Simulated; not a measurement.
# F4K2Be2, PBE: a self-consistent calculation at fixed positions

Program: an electronic-structure code (development build), plane waves with its own PAW datasets. The cell is a known structure type with other elements put in, at an estimated volume. It was generated, and needn't be a real material.

## Input

Lengths are in Å, energies in eV and positions fractional. Keys for the starting density, mixing and convergence are left out.

```yaml
crystal:
  lattice:
    - [3.861244, 0.0, 0.0]
    - [0.0, 3.861244, 0.0]
    - [0.0, 0.0, 8.012258]
  atoms:
    - { symbol: F, position: [0.75, 0.25, 0.0] }
    - { symbol: F, position: [0.25, 0.75, 0.0] }
    - { symbol: K, position: [0.25, 0.25, 0.6598] }
    - { symbol: K, position: [0.75, 0.75, 0.3402] }
    - { symbol: Be, position: [0.25, 0.25, 0.0768] }
    - { symbol: Be, position: [0.75, 0.75, 0.9232] }
    - { symbol: F, position: [0.25, 0.25, 0.3188] }
    - { symbol: F, position: [0.75, 0.75, 0.6812] }
kpoints:
  mp_grid: { grid: [5, 5, 3], shift: [0.5, 0.5, 0.0] }
magnetization:
  spin_polarized: false
scf:
  occupations: { method: fermi_dirac }
  lower_state_search: "off"
hamiltonian:
  pseudopotentials: { kind: paw }
  xc: pbe
basis:
  ecutwfc: 420
```

## Result

- Free energy: -6497.0182 eV per cell, -812.1273 eV per atom (its zero depends on the PAW datasets)
- Energy extrapolated to zero smearing: -6496.9761 eV per cell
- Valence electrons: 50
- k-points at the start of the run: 12
- Spin: not polarised

Electrons near each atom are the smooth valence density's integral over a sphere (radii in Å: F 0.96, K 1.40, Be 1.31). The spheres may overlap, only waves up to 11 Å⁻¹ are summed, and the values aren't ionic charges.

| Atom | Electrons |
|---|---|
| F 1 | 6.68 |
| F 2 | 6.68 |
| K 3 | 7.88 |
| K 4 | 7.88 |
| Be 5 | 1.66 |
| Be 6 | 1.66 |
| F 7 | 6.67 |
| F 8 | 6.67 |

Long-wave Fourier components of the smooth valence density, as its integral over the cell times exp(-iG·r), in electrons:

| h k l | d, Å | Re | Im |
|---|---|---|---|
| 0 0 1 | 8.012 | 2.05 | 0.00 |
| 0 0 2 | 4.006 | -0.24 | 0.00 |
| 0 1 1 | 3.478 | -1.62 | 0.00 |
| 0 1 -1 | 3.478 | 1.62 | 0.00 |
| 1 0 1 | 3.478 | -1.62 | 0.00 |
| 1 0 -1 | 3.478 | 1.62 | 0.00 |
| 0 1 2 | 2.780 | -0.89 | 0.00 |
| 0 1 -2 | 2.780 | 0.89 | 0.00 |
| 1 0 2 | 2.780 | -0.89 | 0.00 |
| 1 0 -2 | 2.780 | 0.89 | 0.00 |
| 1 1 0 | 2.730 | -9.94 | 0.00 |
| 1 -1 0 | 2.730 | 9.94 | 0.00 |
| 0 0 3 | 2.671 | 29.1 | 0.00 |
| 1 1 1 | 2.584 | 18.4 | 0.00 |

This state isn't known to be the ground state.
